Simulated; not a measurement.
# Bi2F2Zn2Si2, r2SCAN: a self-consistent calculation at fixed positions

Program: an electronic-structure code (development build), plane waves with its own PAW datasets. The cell is a known structure type with other elements put in, then strained and with its atoms displaced. It was generated, and needn't be a real material.

## Input

Lengths are in Å, energies in eV and positions fractional. Keys for the starting density, mixing and convergence are left out.

```yaml
crystal:
  lattice:
    - [4.095647, -0.007393, -0.035114]
    - [-0.007393, 4.063715, -0.010335]
    - [-0.077366, -0.022771, 9.093101]
  atoms:
    - { symbol: Bi, position: [0.716, 0.778828, 0.339428] }
    - { symbol: Bi, position: [0.245679, 0.280871, 0.657598] }
    - { symbol: F, position: [0.245623, 0.719712, 0.500496] }
    - { symbol: F, position: [0.717101, 0.243062, 0.484373] }
    - { symbol: Zn, position: [0.235254, 0.709947, 0.982092] }
    - { symbol: Zn, position: [0.778094, 0.271174, 0.985505] }
    - { symbol: Si, position: [0.29444, 0.289793, 0.177579] }
    - { symbol: Si, position: [0.765976, 0.802793, 0.854435] }
kpoints:
  mp_grid: { grid: [5, 5, 2], shift: [0.0, 0.5, 0.0] }
magnetization:
  spin_polarized: false
scf:
  occupations: { method: fermi_dirac }
  lower_state_search: "off"
hamiltonian:
  pseudopotentials: { kind: paw }
  xc: r2scan
basis:
  ecutwfc: 500
```

## Result

- Free energy: -34367.9376 eV per cell, -4295.9922 eV per atom (its zero depends on the PAW datasets)
- Energy extrapolated to zero smearing: -34367.8995 eV per cell
- Valence electrons: 76
- k-points at the start of the run: 26
- Spin: not polarised

Electrons near each atom are the smooth valence density's integral over a sphere (radii in Å: Bi 1.40, F 0.96, Zn 1.40, Si 1.40). The spheres may overlap, only waves up to 11 Å⁻¹ are summed, and the values aren't ionic charges.

| Atom | Electrons |
|---|---|
| Bi 1 | 12.57 |
| Bi 2 | 12.53 |
| F 3 | 6.72 |
| F 4 | 6.72 |
| Zn 5 | 11.47 |
| Zn 6 | 11.47 |
| Si 7 | 3.12 |
| Si 8 | 3.46 |

Long-wave Fourier components of the smooth valence density, as its integral over the cell times exp(-iG·r), in electrons:

| h k l | d, Å | Re | Im |
|---|---|---|---|
| 0 0 1 | 9.092 | -1.99 | 1.15 |
| 0 0 2 | 4.546 | 21.0 | 5.54 |
| 1 0 0 | 4.095 | -0.72 | -0.33 |
| 0 1 0 | 4.064 | -4.55 | -0.30 |
| 1 0 -1 | 3.758 | -9.32 | -2.27 |
| 0 1 -1 | 3.717 | -14.5 | 2.77 |
| 1 0 1 | 3.710 | 18.0 | 3.55 |
| 0 1 1 | 3.703 | 9.60 | -2.27 |
| 1 0 -2 | 3.069 | 19.2 | 1.08 |
| 0 1 -2 | 3.037 | 11.3 | -2.73 |
| 0 0 3 | 3.031 | 19.1 | 4.71 |
| 0 1 2 | 3.022 | -19.0 | 2.42 |
| 1 0 2 | 3.017 | -14.6 | -1.14 |
| 1 -1 0 | 2.890 | -10.9 | 6.38 |

This state isn't known to be the ground state.
